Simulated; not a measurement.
# S2Ge2Ca2, PBE: a self-consistent calculation at fixed positions

Program: an electronic-structure code (development build), plane waves with its own PAW datasets. The cell is a known structure type with other elements put in, at an estimated volume. It was generated, and needn't be a real material.

## Input

Lengths are in Å, energies in eV and positions fractional. Keys for the starting density, mixing and convergence are left out.

```yaml
crystal:
  lattice:
    - [3.752589, 0.0, 0.0]
    - [0.0, 3.752589, 0.0]
    - [0.0, 0.0, 8.339086]
  atoms:
    - { symbol: S, position: [0.0, 0.5, 0.618] }
    - { symbol: S, position: [0.5, 0.0, 0.382] }
    - { symbol: Ge, position: [0.0, 0.0, 0.0] }
    - { symbol: Ge, position: [0.5, 0.5, 0.0] }
    - { symbol: Ca, position: [0.0, 0.5, 0.267] }
    - { symbol: Ca, position: [0.5, 0.0, 0.733] }
kpoints:
  mp_grid: { grid: [5, 5, 2], shift: [0.5, 0.5, 0.5] }
magnetization:
  spin_polarized: false
scf:
  occupations: { method: gaussian, width: 0.2624 }
  lower_state_search: "off"
hamiltonian:
  pseudopotentials: { kind: paw }
  xc: pbe
basis:
  ecutwfc: 420
```

## Result

- Free energy: -14031.4569 eV per cell, -2338.5762 eV per atom (its zero depends on the PAW datasets)
- Energy extrapolated to zero smearing: -14031.3373 eV per cell
- Valence electrons: 60
- k-points at the start of the run: 6
- Spin: not polarised

Electrons near each atom are the smooth valence density's integral over a sphere (radii in Å: S 1.32, Ge 1.40, Ca 1.40). The spheres may overlap, only waves up to 11 Å⁻¹ are summed, and the values aren't ionic charges.

| Atom | Electrons |
|---|---|
| S 1 | 5.25 |
| S 2 | 5.25 |
| Ge 3 | 13.00 |
| Ge 4 | 13.00 |
| Ca 5 | 8.61 |
| Ca 6 | 8.61 |

Long-wave Fourier components of the smooth valence density, as its integral over the cell times exp(-iG·r), in electrons:

| h k l | d, Å | Re | Im |
|---|---|---|---|
| 0 0 1 | 8.339 | 16.3 | 0.00 |
| 0 0 2 | 4.170 | 9.32 | 0.00 |
| 0 1 1 | 3.422 | 0.00 | 8.01 |
| 0 1 -1 | 3.422 | 0.00 | -8.01 |
| 1 0 1 | 3.422 | 0.00 | -8.01 |
| 1 0 -1 | 3.422 | 0.00 | 8.01 |
| 0 1 2 | 2.789 | 0.00 | 2.38 |
| 0 1 -2 | 2.789 | 0.00 | -2.38 |
| 1 0 2 | 2.789 | 0.00 | -2.38 |
| 1 0 -2 | 2.789 | 0.00 | 2.38 |
| 0 0 3 | 2.780 | 24.7 | 0.00 |
| 1 1 0 | 2.654 | 3.71 | 0.00 |
| 1 -1 0 | 2.654 | 3.71 | 0.00 |
| 1 1 1 | 2.529 | 20.9 | 0.00 |

This state isn't known to be the ground state.
